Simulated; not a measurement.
# N2Ba4H2, LDA: a self-consistent calculation at fixed positions

Program: an electronic-structure code (development build), plane waves with its own PAW datasets. The cell is strained, with displaced atoms. It was generated, and needn't be a real material.

## Input

Lengths are in Å, energies in eV and positions fractional. Keys for the starting density, mixing and convergence are left out.

```yaml
crystal:
  lattice:
    - [6.027632, 3.778557, 0.06025]
    - [-1.909432, 3.605735, 0.066774]
    - [-0.055424, -2.304994, 6.797015]
  atoms:
    - { symbol: "N", position: [0.225513, 0.782151, 0.49855] }
    - { symbol: "N", position: [0.754743, 0.212562, 0.519993] }
    - { symbol: Ba, position: [0.107577, 0.257466, 0.696848] }
    - { symbol: Ba, position: [0.590028, 0.885296, 0.734816] }
    - { symbol: Ba, position: [0.388002, 0.081917, 0.30622] }
    - { symbol: Ba, position: [0.899042, 0.65343, 0.31033] }
    - { symbol: H, position: [0.992416, 0.012514, 0.00075] }
    - { symbol: H, position: [0.536446, 0.491391, 0.029297] }
kpoints:
  mp_grid: { grid: [3, 5, 3], shift: [0.5, 0.5, 0.0] }
magnetization:
  spin_polarized: false
scf:
  occupations: { method: fermi_dirac }
  lower_state_search: "off"
hamiltonian:
  pseudopotentials: { kind: paw }
  xc: lda
basis:
  ecutwfc: 420
```

## Result

- Free energy: -23901.0978 eV per cell, -2987.6372 eV per atom (its zero depends on the PAW datasets)
- Energy extrapolated to zero smearing: -23901.0970 eV per cell
- Valence electrons: 52
- k-points at the start of the run: 23
- Spin: not polarised

Electrons near each atom are the smooth valence density's integral over a sphere (radii in Å: N 1.02, Ba 1.40, H 0.66). The spheres may overlap, only waves up to 11 Å⁻¹ are summed, and the values aren't ionic charges.

| Atom | Electrons |
|---|---|
| N 1 | 4.77 |
| N 2 | 4.61 |
| Ba 3 | 7.56 |
| Ba 4 | 7.39 |
| Ba 5 | 7.43 |
| Ba 6 | 7.46 |
| H 7 | 0.56 |
| H 8 | 0.57 |

Long-wave Fourier components of the smooth valence density, as its integral over the cell times exp(-iG·r), in electrons:

| h k l | d, Å | Re | Im |
|---|---|---|---|
| 1 0 0 | 7.009 | 0.85 | -0.76 |
| 0 0 1 | 6.837 | -16.7 | 0.95 |
| 1 0 -1 | 5.326 | -1.67 | 2.02 |
| 1 0 1 | 4.553 | -2.54 | 0.62 |
| 0 1 0 | 3.933 | 6.95 | -0.17 |
| 0 1 -1 | 3.865 | -6.15 | -1.92 |
| 1 1 -1 | 3.566 | -6.09 | -1.01 |
| 2 0 0 | 3.504 | -1.30 | -1.05 |
| 1 1 0 | 3.474 | -6.03 | -2.94 |
| 0 0 2 | 3.418 | -4.55 | 1.05 |
| 1 -1 0 | 3.388 | -5.90 | -1.22 |
| 2 0 -1 | 3.337 | -6.91 | -0.78 |
| 1 0 -2 | 3.280 | 1.58 | 1.03 |
| 1 -1 1 | 3.228 | -5.52 | 3.23 |

This state isn't known to be the ground state.
